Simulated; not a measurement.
# Cd2Se2, a composed functional: a self-consistent calculation at fixed positions

Program: an electronic-structure code (development build), plane waves with its own PAW datasets. The cell is strained, with displaced atoms. It was generated, and needn't be a real material.

## Input

Lengths are in Å, energies in eV and positions fractional. Keys for the starting density, mixing and convergence are left out.

```yaml
crystal:
  lattice:
    - [4.474037, -0.147369, 0.036941]
    - [-2.364644, 3.850004, -0.045132]
    - [0.060308, -0.050259, 7.104094]
  atoms:
    - { symbol: Cd, position: [0.310308, 0.681933, 0.992991] }
    - { symbol: Cd, position: [0.668831, 0.355517, 0.491597] }
    - { symbol: Se, position: [0.366513, 0.695814, 0.367393] }
    - { symbol: Se, position: [0.677132, 0.334297, 0.861376] }
kpoints:
  mp_grid: { grid: [3, 3, 2], shift: [0, 0, 0] }
magnetization:
  spin_polarized: false
scf:
  occupations: { method: fermi_dirac }
hamiltonian:
  pseudopotentials: { kind: paw }
  xc: { exchange: pbe, correlation: pbe, exx: { coeff: 0.271 } }
basis:
  ecutwfc: 420
```

## Result

The hybrid ran on the mesh above. Its free energy and density were then corrected to a 5×5×3 mesh, by adding the change that a PBE run showed between the two meshes.

- Free energy: -27459.4773 eV per cell, -6864.8693 eV per atom (its zero depends on the PAW datasets)
- Valence electrons: 72
- k-points at the start of the run: 10
- Spin: not polarised

Electrons near each atom are the smooth valence density's integral over a sphere (radii in Å: Cd 1.40, Se 1.40). The spheres may overlap, only waves up to 11 Å⁻¹ are summed, and the values aren't ionic charges.

| Atom | Electrons |
|---|---|
| Cd 1 | 18.68 |
| Cd 2 | 18.67 |
| Se 3 | 15.06 |
| Se 4 | 15.09 |

Long-wave Fourier components of the smooth valence density, as its integral over the cell times exp(-iG·r), in electrons:

| h k l | d, Å | Re | Im |
|---|---|---|---|
| 0 0 1 | 7.103 | -0.41 | 0.21 |
| 1 -1 0 | 3.960 | -29.9 | -2.54 |
| 0 1 0 | 3.770 | -26.1 | 2.84 |
| 1 0 0 | 3.735 | -26.7 | 1.07 |
| 0 0 2 | 3.551 | 26.3 | 26.8 |
| 1 -1 1 | 3.490 | 9.35 | 9.67 |
| 1 -1 -1 | 3.428 | -18.9 | 11.5 |
| 0 1 -1 | 3.348 | -13.0 | 11.9 |
| 1 0 1 | 3.315 | -9.52 | -11.3 |
| 0 1 1 | 3.312 | 16.3 | 9.02 |
| 1 0 -1 | 3.297 | 16.6 | -15.1 |
| 1 -1 2 | 2.672 | -12.0 | -13.4 |
| 1 -1 -2 | 2.616 | -11.6 | 9.43 |
| 0 1 -2 | 2.602 | -10.5 | 11.4 |

This state isn't known to be the ground state.
